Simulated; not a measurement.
# Y6Be3, a composed functional: a self-consistent calculation at fixed positions

Program: an electronic-structure code (development build), plane waves with its own PAW datasets. The cell is disordered. It was generated, and needn't be a real material.

## Input

Lengths are in Å, energies in eV and positions fractional. Keys for the starting density, mixing and convergence are left out.

```yaml
crystal:
  lattice:
    - [5.983814, -0.028514, 0.462122]
    - [-0.288405, 6.613785, 0.004007]
    - [0.203575, 0.175028, 6.017542]
  atoms:
    - { symbol: "Y", position: [0.804483, 0.01373, 0.610528] }
    - { symbol: "Y", position: [0.076478, 0.825658, 0.171148] }
    - { symbol: "Y", position: [0.587947, 0.035666, 0.133738] }
    - { symbol: "Y", position: [0.297441, 0.86202, 0.650558] }
    - { symbol: "Y", position: [0.956441, 0.486743, 0.576972] }
    - { symbol: "Y", position: [0.433534, 0.36763, 0.765869] }
    - { symbol: Be, position: [0.343595, 0.369115, 0.224643] }
    - { symbol: Be, position: [0.037411, 0.17552, 0.930141] }
    - { symbol: Be, position: [0.733184, 0.674428, 0.950205] }
kpoints:
  mp_grid: { grid: [3, 3, 3], shift: [0.0, 0.0, 0.0] }
magnetization:
  spin_polarized: false
scf:
  occupations: { method: tetrahedron }
  lower_state_search: "off"
hamiltonian:
  pseudopotentials: { kind: paw }
  xc: { exchange: r2scan, correlation: pbe }
basis:
  ecutwfc: 500
```

## Result

- Free energy: -23429.1961 eV per cell, -2603.2440 eV per atom (its zero depends on the PAW datasets)
- Valence electrons: 72
- k-points at the start of the run: 14
- Spin: not polarised

Electrons near each atom are the smooth valence density's integral over a sphere (radii in Å: Y 1.40, Be 1.31). The spheres may overlap, only waves up to 11 Å⁻¹ are summed, and the values aren't ionic charges.

| Atom | Electrons |
|---|---|
| Y 1 | 8.99 |
| Y 2 | 8.94 |
| Y 3 | 8.93 |
| Y 4 | 8.92 |
| Y 5 | 8.89 |
| Y 6 | 8.90 |
| Be 7 | 1.40 |
| Be 8 | 1.66 |
| Be 9 | 1.54 |

Long-wave Fourier components of the smooth valence density, as its integral over the cell times exp(-iG·r), in electrons:

| h k l | d, Å | Re | Im |
|---|---|---|---|
| 0 1 0 | 6.609 | 11.8 | 3.56 |
| 0 0 1 | 5.983 | -5.65 | 11.0 |
| 1 0 0 | 5.957 | 1.60 | -0.82 |
| 1 -1 0 | 4.543 | -9.46 | -4.62 |
| 0 1 1 | 4.512 | 9.41 | -8.41 |
| 1 0 1 | 4.480 | -5.87 | -5.06 |
| 0 1 -1 | 4.363 | -1.56 | 6.24 |
| 1 1 0 | 4.315 | 2.24 | 13.7 |
| 1 0 -1 | 4.003 | -9.32 | 1.86 |
| 1 -1 1 | 3.732 | 2.85 | -0.52 |
| 1 1 1 | 3.685 | 3.94 | 7.32 |
| 1 -1 -1 | 3.514 | 8.21 | -6.78 |
| 1 1 -1 | 3.340 | -2.79 | 2.33 |
| 0 2 0 | 3.304 | 10.7 | 13.0 |

This state isn't known to be the ground state.
